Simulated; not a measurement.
# Ge2Cl6Rb2, a composed functional: a self-consistent calculation at fixed positions

Program: an electronic-structure code (development build), plane waves with its own PAW datasets. The cell is strained, with displaced atoms. It was generated, and needn't be a real material.

## Input

Lengths are in Å, energies in eV and positions fractional. Keys for the starting density, mixing and convergence are left out.

```yaml
crystal:
  lattice:
    - [8.099459, -0.033442, -0.098202]
    - [-0.029058, 6.943999, 0.095836]
    - [-1.722941, 0.083679, 5.586285]
  atoms:
    - { symbol: Ge, position: [0.107166, 0.270731, 0.012895] }
    - { symbol: Ge, position: [0.888007, 0.752182, 0.908185] }
    - { symbol: Cl, position: [0.126019, 0.247828, 0.64978] }
    - { symbol: Cl, position: [0.881208, 0.739873, 0.353421] }
    - { symbol: Cl, position: [0.33661, 0.982472, 0.236079] }
    - { symbol: Cl, position: [0.647452, 0.517456, 0.805282] }
    - { symbol: Cl, position: [0.69796, 0.992281, 0.814356] }
    - { symbol: Cl, position: [0.306691, 0.512995, 0.167957] }
    - { symbol: Rb, position: [0.701318, 0.219271, 0.327285] }
    - { symbol: Rb, position: [0.277079, 0.748612, 0.686031] }
kpoints:
  mp_grid: { grid: [3, 3, 3], shift: [0.5, 0.0, 0.5] }
magnetization:
  spin_polarized: false
scf:
  occupations: { method: fermi_dirac }
  lower_state_search: "off"
hamiltonian:
  pseudopotentials: { kind: paw }
  xc: { exchange: r2scan, correlation: pbesol }
basis:
  ecutwfc: 500
```

## Result

- Free energy: -21719.3168 eV per cell, -2171.9317 eV per atom (its zero depends on the PAW datasets)
- Energy extrapolated to zero smearing: -21719.3168 eV per cell
- Valence electrons: 88
- k-points at the start of the run: 14
- Spin: not polarised

Electrons near each atom are the smooth valence density's integral over a sphere (radii in Å: Ge 1.40, Cl 1.28, Rb 1.40). The spheres may overlap, only waves up to 11 Å⁻¹ are summed, and the values aren't ionic charges.

| Atom | Electrons |
|---|---|
| Ge 1 | 12.69 |
| Ge 2 | 12.58 |
| Cl 3 | 6.29 |
| Cl 4 | 6.21 |
| Cl 5 | 6.20 |
| Cl 6 | 6.22 |
| Cl 7 | 6.29 |
| Cl 8 | 6.25 |
| Rb 9 | 7.46 |
| Rb 10 | 7.47 |

Long-wave Fourier components of the smooth valence density, as its integral over the cell times exp(-iG·r), in electrons:

| h k l | d, Å | Re | Im |
|---|---|---|---|
| 1 0 0 | 7.711 | 14.0 | -0.47 |
| 0 1 0 | 6.942 | -0.40 | 2.53 |
| 0 0 1 | 5.563 | 17.0 | 5.68 |
| 1 0 -1 | 5.357 | 15.9 | -5.31 |
| 1 1 0 | 5.160 | -10.9 | 3.16 |
| 1 -1 0 | 5.158 | 8.80 | 3.29 |
| 0 1 1 | 4.401 | -12.8 | -2.29 |
| 1 -1 -1 | 4.296 | 16.7 | -2.15 |
| 0 1 -1 | 4.284 | 5.75 | 0.47 |
| 1 1 -1 | 4.188 | -15.9 | 1.94 |
| 1 0 1 | 3.971 | 4.79 | 3.47 |
| 2 0 0 | 3.855 | -15.7 | -1.29 |
| 2 0 -1 | 3.752 | -5.75 | -1.93 |
| 1 1 1 | 3.477 | -10.2 | -0.81 |

This state isn't known to be the ground state.
